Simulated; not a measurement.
# TiOs, a composed functional: a self-consistent calculation at fixed positions

Program: an electronic-structure code (development build), plane waves with its own PAW datasets. The cell matches entry 1523502 of the Crystallography Open Database, at 0.984 times its volume per atom.

## Input

Lengths are in Å, energies in eV and positions fractional. Keys for the starting density, mixing and convergence are left out.

```yaml
crystal:
  lattice:
    - [3.053542, 0.0, 0.0]
    - [0.0, 3.053542, 0.0]
    - [0.0, 0.0, 3.053542]
  atoms:
    - { symbol: Ti, position: [0.5, 0.5, 0.5] }
    - { symbol: Os, position: [0.0, 0.0, 0.0] }
kpoints:
  mp_grid: { grid: [4, 4, 4], shift: [0, 0, 0] }
magnetization:
  spin_polarized: false
scf:
  occupations: { method: gaussian, width: 0.0275 }
hamiltonian:
  pseudopotentials: { kind: paw }
  xc:
    exchange: pbe
    correlation: pbe
    exx: { coeff: 0.438, omega: 0.112 }
basis:
  ecutwfc: 420
```

## Result

The hybrid ran on the mesh above. Its free energy and density were then corrected to a 6×6×6 mesh, by adding the change that a PBE run showed between the two meshes.

- Free energy: -13887.8333 eV per cell, -6943.9166 eV per atom (its zero depends on the PAW datasets)
- Valence electrons: 28
- k-points at the start of the run: 10
- Spin: not polarised

Electrons near each atom are the smooth valence density's integral over a sphere (radii in Å: Ti 1.40, Os 1.40). The spheres may overlap, only waves up to 11 Å⁻¹ are summed, and the values aren't ionic charges.

| Atom | Electrons |
|---|---|
| Ti 1 | 11.29 |
| Os 2 | 15.12 |

Long-wave Fourier components of the smooth valence density, as its integral over the cell times exp(-iG·r), in electrons:

| h k l | d, Å | Re | Im |
|---|---|---|---|
| 0 0 1 | 3.054 | 1.97 | 0.00 |
| 0 1 0 | 3.054 | 1.97 | 0.00 |
| 1 0 0 | 3.054 | 1.97 | 0.00 |
| 0 1 1 | 2.159 | 10.9 | 0.00 |
| 0 1 -1 | 2.159 | 10.9 | 0.00 |
| 1 0 1 | 2.159 | 10.9 | 0.00 |
| 1 0 -1 | 2.159 | 10.9 | 0.00 |
| 1 1 0 | 2.159 | 10.9 | 0.00 |
| 1 -1 0 | 2.159 | 10.9 | 0.00 |
| 1 1 1 | 1.763 | -0.08 | 0.00 |
| 1 1 -1 | 1.763 | -0.08 | 0.00 |
| 1 -1 1 | 1.763 | -0.08 | 0.00 |
| 1 -1 -1 | 1.763 | -0.08 | 0.00 |
| 0 0 2 | 1.527 | 5.62 | 0.00 |

This state isn't known to be the ground state.
